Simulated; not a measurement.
# RhB2Fe2, r2SCAN with spin-orbit coupling: a self-consistent calculation at fixed positions

Program: an electronic-structure code (development build), plane waves with its own PAW datasets. The cell is a known structure type with other elements put in, at an estimated volume. It was generated, and needn't be a real material.

## Input

Lengths are in Å, energies in eV and positions fractional. Keys for the starting density, mixing and convergence are left out.

```yaml
crystal:
  lattice:
    - [2.910953, 0.0, 0.0]
    - [1.455476, -5.500237, 0.0]
    - [0.0, 0.0, -2.863151]
  atoms:
    - { symbol: Rh, position: [0.0, 0.0, 0.0], spin: 1, spin_axis: [1.0, 0.0, 0.0] }
    - { symbol: B, position: [0.22, 0.56, 0.0] }
    - { symbol: B, position: [0.78, 0.44, 0.0] }
    - { symbol: Fe, position: [0.352, 0.296, 0.5], spin: 4, spin_axis: [1.0, 0.0, 0.0] }
    - { symbol: Fe, position: [0.648, 0.704, 0.5], spin: 4, spin_axis: [1.0, 0.0, 0.0] }
kpoints:
  mp_grid: { grid: [6, 3, 6], shift: [0.0, 0.5, 0.5] }
magnetization:
  noncollinear: true
  spin_orbit: true
scf:
  occupations: { method: fermi_dirac, width: 0.0369 }
hamiltonian:
  pseudopotentials: { kind: paw_fr }
  xc: r2scan
basis:
  ecutwfc: 500
```

## Result

- Free energy: -15691.1566 eV per cell, -3138.2313 eV per atom (its zero depends on the PAW datasets)
- Energy extrapolated to zero smearing: -15691.1486 eV per cell
- Valence electrons: 55
- k-points at the start of the run: 30
- Spin: spinor wavefunctions
- Total spin moment of the cell: about (5.1, 0.0, 0.0) μB

Electrons near each atom are the smooth valence density's integral over a sphere (radii in Å: Rh 1.40, B 1.15, Fe 1.40). The spheres may overlap, only waves up to 11 Å⁻¹ are summed, and the values aren't ionic charges. The spin moments are the program's own, under a smooth weight round each atom that overlaps its neighbours', so an atom can show some of a neighbour's spin and they needn't add up to the total.

| Atom | Electrons | Spin moment (x, y, z), μB |
|---|---|---|
| Rh 1 | 16.50 | 0.73, 0.00, 0.00 |
| B 2 | 3.81 | 0.17, 0.00, 0.00 |
| B 3 | 3.81 | 0.17, 0.00, 0.00 |
| Fe 4 | 16.44 | 2.17, 0.00, 0.00 |
| Fe 5 | 16.44 | 2.17, 0.00, 0.00 |

Long-wave Fourier components of the smooth valence density, as its integral over the cell times exp(-iG·r), in electrons:

| h k l | d, Å | Re | Im |
|---|---|---|---|
| 0 1 0 | 5.500 | 2.09 | 0.00 |
| 0 0 1 | 2.863 | -9.30 | 0.00 |
| 1 0 0 | 2.814 | -2.56 | 0.00 |
| 1 1 0 | 2.814 | -2.56 | 0.00 |
| 0 2 0 | 2.750 | -6.33 | 0.00 |
| 0 1 1 | 2.540 | 13.0 | 0.00 |
| 0 1 -1 | 2.540 | 13.0 | 0.00 |
| 1 2 0 | 2.280 | 24.9 | 0.00 |
| 1 -1 0 | 2.280 | 24.9 | 0.00 |
| 1 0 1 | 2.007 | 16.9 | 0.00 |
| 1 0 -1 | 2.007 | 16.9 | 0.00 |
| 1 1 1 | 2.007 | 16.9 | 0.00 |
| 1 1 -1 | 2.007 | 16.9 | 0.00 |
| 0 2 1 | 1.983 | 21.3 | 0.00 |

This state isn't known to be the ground state.
